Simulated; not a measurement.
# Tl4Sn4, a composed functional: a self-consistent calculation at fixed positions

Program: an electronic-structure code (development build), plane waves with its own PAW datasets. The cell is strained, with displaced atoms. It was generated, and needn't be a real material.

## Input

Lengths are in Å, energies in eV and positions fractional. Keys for the starting density, mixing and convergence are left out.

```yaml
crystal:
  lattice:
    - [5.157755, -0.074091, 0.137054]
    - [0.043204, 5.036466, 4.244998]
    - [0.191385, -5.056348, 4.268229]
  atoms:
    - { symbol: Tl, position: [0.507214, 0.765089, 0.237448] }
    - { symbol: Tl, position: [0.434158, 0.261543, 0.771959] }
    - { symbol: Sn, position: [0.975465, 0.494108, 0.043881] }
    - { symbol: Sn, position: [0.995557, 0.944797, 0.496747] }
    - { symbol: Sn, position: [0.540611, 0.273199, 0.266425] }
    - { symbol: Sn, position: [0.517115, 0.786968, 0.796793] }
    - { symbol: Tl, position: [0.999032, 0.976791, 0.009211] }
    - { symbol: Tl, position: [0.058022, 0.530366, 0.508323] }
kpoints:
  mp_grid: { grid: [2, 2, 2], shift: [0, 0, 0] }
magnetization:
  spin_polarized: false
scf:
  occupations: { method: fermi_dirac, width: 0.011 }
hamiltonian:
  pseudopotentials: { kind: paw }
  xc:
    exchange: pbe
    correlation: pbe
    exx: { coeff: 0.494, omega: 0.235 }
basis:
  ecutwfc: 420
```

## Result

The hybrid ran on the mesh above. Its free energy and density were then corrected to a 4×3×3 mesh, by adding the change that a PBE run showed between the two meshes.

- Free energy: -69931.9589 eV per cell, -8741.4949 eV per atom (its zero depends on the PAW datasets)
- Valence electrons: 108
- k-points at the start of the run: 8
- Spin: not polarised

Electrons near each atom are the smooth valence density's integral over a sphere (radii in Å: Tl 1.40, Sn 1.40). The spheres may overlap, only waves up to 11 Å⁻¹ are summed, and the values aren't ionic charges.

| Atom | Electrons |
|---|---|
| Tl 1 | 11.34 |
| Tl 2 | 11.25 |
| Sn 3 | 12.12 |
| Sn 4 | 12.12 |
| Sn 5 | 12.06 |
| Sn 6 | 12.12 |
| Tl 7 | 11.31 |
| Tl 8 | 11.33 |

Long-wave Fourier components of the smooth valence density, as its integral over the cell times exp(-iG·r), in electrons:

| h k l | d, Å | Re | Im |
|---|---|---|---|
| 0 0 1 | 6.514 | 4.21 | -4.15 |
| 0 1 0 | 6.491 | 0.65 | 7.19 |
| 1 0 0 | 5.150 | 0.54 | -1.14 |
| 0 1 -1 | 5.045 | 0.94 | -5.05 |
| 0 1 1 | 4.252 | -2.18 | 2.98 |
| 1 0 1 | 4.163 | 2.49 | 1.98 |
| 1 1 0 | 4.080 | -2.96 | 7.16 |
| 1 -1 0 | 3.991 | 0.97 | -2.96 |
| 1 0 -1 | 3.927 | -9.49 | 6.02 |
| 1 -1 1 | 3.657 | -4.52 | 8.21 |
| 1 1 -1 | 3.553 | -4.75 | -4.48 |
| 1 1 1 | 3.369 | -3.39 | -17.0 |
| 0 0 2 | 3.257 | 0.66 | 1.61 |
| 0 2 0 | 3.246 | -1.42 | 14.4 |

This state isn't known to be the ground state.
